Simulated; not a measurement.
# LuZn, r2SCAN: a self-consistent calculation at fixed positions

Program: an electronic-structure code (development build), plane waves with its own PAW datasets. The cell is a known structure type with other elements put in, at an estimated volume. It was generated, and needn't be a real material.

## Input

Lengths are in Å, energies in eV and positions fractional. Keys for the starting density, mixing and convergence are left out.

```yaml
crystal:
  lattice:
    - [3.635877, 0.0, 0.0]
    - [0.0, 3.635877, 0.0]
    - [0.0, 0.0, 3.635877]
  atoms:
    - { symbol: Lu, position: [0.0, 0.0, 0.0] }
    - { symbol: Zn, position: [0.5, 0.5, 0.5] }
kpoints:
  mp_grid: { grid: [5, 5, 5], shift: [0.5, 0.5, 0.5] }
magnetization:
  spin_polarized: false
scf:
  occupations: { method: fermi_dirac }
  lower_state_search: "off"
hamiltonian:
  pseudopotentials: { kind: paw }
  xc: r2scan
basis:
  ecutwfc: 500
```

## Result

- Free energy: -18069.9937 eV per cell, -9034.9969 eV per atom (its zero depends on the PAW datasets)
- Energy extrapolated to zero smearing: -18069.9726 eV per cell
- Valence electrons: 37
- k-points at the start of the run: 10
- Spin: not polarised

Electrons near each atom are the smooth valence density's integral over a sphere (radii in Å: Lu 1.40, Zn 1.40). The spheres may overlap, only waves up to 11 Å⁻¹ are summed, and the values aren't ionic charges.

| Atom | Electrons |
|---|---|
| Lu 1 | 22.77 |
| Zn 2 | 11.17 |

Long-wave Fourier components of the smooth valence density, as its integral over the cell times exp(-iG·r), in electrons:

| h k l | d, Å | Re | Im |
|---|---|---|---|
| 0 0 1 | 3.636 | 9.53 | 0.00 |
| 0 1 0 | 3.636 | 9.53 | 0.00 |
| 1 0 0 | 3.636 | 9.53 | 0.00 |
| 0 1 1 | 2.571 | 23.2 | 0.00 |
| 0 1 -1 | 2.571 | 23.2 | 0.00 |
| 1 0 1 | 2.571 | 23.2 | 0.00 |
| 1 0 -1 | 2.571 | 23.2 | 0.00 |
| 1 1 0 | 2.571 | 23.2 | 0.00 |
| 1 -1 0 | 2.571 | 23.2 | 0.00 |
| 1 1 1 | 2.099 | 6.72 | 0.00 |
| 1 1 -1 | 2.099 | 6.72 | 0.00 |
| 1 -1 1 | 2.099 | 6.72 | 0.00 |
| 1 -1 -1 | 2.099 | 6.72 | 0.00 |
| 0 0 2 | 1.818 | 17.2 | 0.00 |

This state isn't known to be the ground state.
